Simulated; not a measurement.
# Pb2Ni3S2, r2SCAN: a self-consistent calculation at fixed positions

Program: an electronic-structure code (development build), plane waves with its own PAW datasets. The cell matches entry 9000048 of the Crystallography Open Database, at 0.982 times its volume per atom.

## Input

Lengths are in Å, energies in eV and positions fractional. Keys for the starting density, mixing and convergence are left out.

```yaml
crystal:
  lattice:
    - [2.771145, -1.599919, -4.525256]
    - [0.0, 3.199847, -4.525256]
    - [2.771145, 1.599919, 4.525256]
  atoms:
    - { symbol: Pb, position: [0.0, 0.0, 0.0] }
    - { symbol: Pb, position: [0.5, 0.5, 0.5] }
    - { symbol: Ni, position: [0.5, 0.0, 0.5] }
    - { symbol: Ni, position: [0.0, 0.5, 0.5] }
    - { symbol: Ni, position: [0.0, 0.0, 0.5] }
    - { symbol: S, position: [0.285, 0.285, 0.855] }
    - { symbol: S, position: [0.715, 0.715, 0.145] }
kpoints:
  mp_grid: { grid: [4, 4, 4], shift: [0.0, 0.0, 0.0] }
magnetization:
  spin_polarized: false
scf:
  occupations: { method: fermi_dirac }
  lower_state_search: "off"
hamiltonian:
  pseudopotentials: { kind: paw }
  xc: r2scan
basis:
  ecutwfc: 500
```

## Result

- Free energy: -43191.5638 eV per cell, -6170.2234 eV per atom (its zero depends on the PAW datasets)
- Energy extrapolated to zero smearing: -43191.5023 eV per cell
- Valence electrons: 94
- k-points at the start of the run: 13
- Spin: not polarised

Electrons near each atom are the smooth valence density's integral over a sphere (radii in Å: Pb 1.40, Ni 1.38, S 1.32). The spheres may overlap, only waves up to 11 Å⁻¹ are summed, and the values aren't ionic charges.

| Atom | Electrons |
|---|---|
| Pb 1 | 12.01 |
| Pb 2 | 12.05 |
| Ni 3 | 17.82 |
| Ni 4 | 17.82 |
| Ni 5 | 17.82 |
| S 6 | 5.43 |
| S 7 | 5.43 |

Long-wave Fourier components of the smooth valence density, as its integral over the cell times exp(-iG·r), in electrons:

| h k l | d, Å | Re | Im |
|---|---|---|---|
| 0 0 1 | 4.525 | -42.2 | 0.00 |
| 1 0 0 | 4.525 | 13.9 | 0.00 |
| 1 1 -1 | 4.525 | 13.9 | 0.00 |
| 0 1 0 | 4.525 | 13.9 | 0.00 |
| 1 0 -1 | 3.919 | -3.07 | 0.00 |
| 1 1 0 | 3.919 | -3.07 | 0.00 |
| 0 1 -1 | 3.919 | -3.07 | 0.00 |
| 0 1 1 | 2.771 | 3.43 | 0.00 |
| 1 0 1 | 2.771 | 3.43 | 0.00 |
| 1 1 -2 | 2.771 | 3.43 | 0.00 |
| 2 1 -1 | 2.771 | 5.02 | 0.00 |
| 1 2 -1 | 2.771 | 5.02 | 0.00 |
| 1 -1 0 | 2.771 | 5.02 | 0.00 |
| 1 0 -2 | 2.363 | 8.99 | 0.00 |

This state isn't known to be the ground state.
